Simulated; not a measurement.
# Au4S7Se, PBE: a self-consistent calculation at fixed positions

Program: an electronic-structure code (development build), plane waves with its own PAW datasets. The cell is a crystal's, with a point defect. It was generated, and needn't be a real material.

## Input

Lengths are in Å, energies in eV and positions fractional. Keys for the starting density, mixing and convergence are left out.

```yaml
crystal:
  lattice:
    - [12.598914, -0.023704, -0.084797]
    - [-0.006949, 3.762218, -0.025936]
    - [-1.430047, -0.052327, 7.917911]
  atoms:
    - { symbol: Au, position: [0.094832, 0.240422, 0.421593] }
    - { symbol: Au, position: [0.906395, 0.801684, 0.608747] }
    - { symbol: Au, position: [0.619227, 0.189867, 0.650287] }
    - { symbol: Au, position: [0.38871, 0.777811, 0.357385] }
    - { symbol: S, position: [0.519782, 0.221212, 0.360828] }
    - { symbol: S, position: [0.471586, 0.725414, 0.624486] }
    - { symbol: S, position: [0.916096, 0.241741, 0.789617] }
    - { symbol: S, position: [0.095752, 0.761112, 0.22751] }
    - { symbol: S, position: [0.922185, 0.195022, 0.420827] }
    - { symbol: Se, position: [0.0802, 0.695915, 0.575564] }
    - { symbol: S, position: [0.290986, 0.27841, 0.43215] }
    - { symbol: S, position: [0.720353, 0.788495, 0.545797] }
kpoints:
  mp_grid: { grid: [2, 5, 3], shift: [0.0, 0.5, 0.5] }
magnetization:
  spin_polarized: false
scf:
  occupations: { method: fermi_dirac }
hamiltonian:
  pseudopotentials: { kind: paw }
  xc: pbe
basis:
  ecutwfc: 420
```

## Result

- Free energy: -64370.1252 eV per cell, -5364.1771 eV per atom (its zero depends on the PAW datasets)
- Energy extrapolated to zero smearing: -64369.9785 eV per cell
- Valence electrons: 134
- k-points at the start of the run: 16
- Spin: not polarised

Electrons near each atom are the smooth valence density's integral over a sphere (radii in Å: Au 1.40, S 1.32, Se 1.40). The spheres may overlap, only waves up to 11 Å⁻¹ are summed, and the values aren't ionic charges.

| Atom | Electrons |
|---|---|
| Au 1 | 18.60 |
| Au 2 | 18.50 |
| Au 3 | 17.90 |
| Au 4 | 18.11 |
| S 5 | 5.27 |
| S 6 | 5.31 |
| S 7 | 5.36 |
| S 8 | 5.22 |
| S 9 | 5.69 |
| Se 10 | 15.76 |
| S 11 | 5.37 |
| S 12 | 5.43 |

Long-wave Fourier components of the smooth valence density, as its integral over the cell times exp(-iG·r), in electrons:

| h k l | d, Å | Re | Im |
|---|---|---|---|
| 1 0 0 | 12.383 | 17.4 | -4.81 |
| 0 0 1 | 7.907 | -83.0 | 6.46 |
| 1 0 -1 | 7.303 | 19.5 | -1.32 |
| 2 0 0 | 6.191 | 31.7 | -7.58 |
| 1 0 1 | 6.169 | -43.3 | 12.0 |
| 2 0 -1 | 5.380 | -25.9 | 5.12 |
| 2 0 1 | 4.490 | -10.3 | 10.1 |
| 3 0 0 | 4.128 | 8.53 | -11.1 |
| 1 0 -2 | 3.985 | -11.8 | 2.87 |
| 3 0 -1 | 3.972 | 23.0 | 9.70 |
| 0 0 2 | 3.954 | 10.3 | -7.45 |
| 0 1 0 | 3.762 | 10.5 | 8.19 |
| 2 0 -2 | 3.652 | 16.1 | -3.58 |
| 1 -1 0 | 3.606 | -11.1 | 1.87 |

This state isn't known to be the ground state.
